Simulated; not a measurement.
# Tl2O4Cr2, a composed functional: a self-consistent calculation at fixed positions

Program: an electronic-structure code (development build), plane waves with its own PAW datasets. The cell is a known structure type with other elements put in, at an estimated volume. It was generated, and needn't be a real material.

## Input

Lengths are in Å, energies in eV and positions fractional. Keys for the starting density, mixing and convergence are left out.

```yaml
crystal:
  lattice:
    - [3.359518, 0.0, 0.0]
    - [-1.679759, 2.909429, 0.0]
    - [0.0, 0.0, 12.877777]
  atoms:
    - { symbol: Tl, position: [0.3333, 0.6667, 0.25] }
    - { symbol: Tl, position: [0.6666, 0.3333, 0.75] }
    - { symbol: O, position: [0.3333, 0.6667, 0.0881] }
    - { symbol: O, position: [0.6666, 0.3333, 0.5881] }
    - { symbol: O, position: [0.3333, 0.6667, 0.4119] }
    - { symbol: O, position: [0.6667, 0.3334, 0.9119] }
    - { symbol: Cr, position: [0.0, 0.0, 0.0] }
    - { symbol: Cr, position: [0.0, 0.0, 0.5] }
kpoints:
  mp_grid: { grid: [6, 6, 2], shift: [0.0, 0.0, 0.0] }
magnetization:
  spin_polarized: false
scf:
  occupations: { method: fermi_dirac }
  lower_state_search: "off"
hamiltonian:
  pseudopotentials: { kind: paw }
  xc: { exchange: r2scan, correlation: pbesol }
basis:
  ecutwfc: 500
```

## Result

- Free energy: -31991.5257 eV per cell, -3998.9407 eV per atom (its zero depends on the PAW datasets)
- Energy extrapolated to zero smearing: -31991.2658 eV per cell
- Valence electrons: 78
- k-points at the start of the run: 40
- Spin: not polarised

Electrons near each atom are the smooth valence density's integral over a sphere (radii in Å: Tl 1.40, O 0.95, Cr 1.40). The spheres may overlap, only waves up to 11 Å⁻¹ are summed, and the values aren't ionic charges.

| Atom | Electrons |
|---|---|
| Tl 1 | 11.40 |
| Tl 2 | 11.40 |
| O 3 | 5.63 |
| O 4 | 5.63 |
| O 5 | 5.63 |
| O 6 | 5.63 |
| Cr 7 | 12.84 |
| Cr 8 | 12.84 |

Long-wave Fourier components of the smooth valence density, as its integral over the cell times exp(-iG·r), in electrons:

| h k l | d, Å | Re | Im |
|---|---|---|---|
| 0 0 2 | 6.439 | 13.1 | 0.00 |
| 0 0 4 | 3.219 | 22.9 | 0.00 |
| 0 1 0 | 2.909 | 2.73 | 0.00 |
| 1 0 0 | 2.909 | 2.73 | 0.00 |
| 1 -1 0 | 2.909 | 2.73 | 0.00 |
| 0 1 1 | 2.838 | 19.1 | 0.00 |
| 0 1 -1 | 2.838 | -19.1 | 0.00 |
| 1 0 1 | 2.838 | -19.1 | 0.00 |
| 1 0 -1 | 2.838 | 19.1 | 0.01 |
| 1 -1 1 | 2.838 | 19.1 | 0.01 |
| 1 -1 -1 | 2.838 | -19.1 | -0.01 |
| 0 1 2 | 2.651 | 19.3 | 0.00 |
| 0 1 -2 | 2.651 | 19.3 | 0.00 |
| 1 0 2 | 2.651 | 19.3 | 0.00 |

This state isn't known to be the ground state.
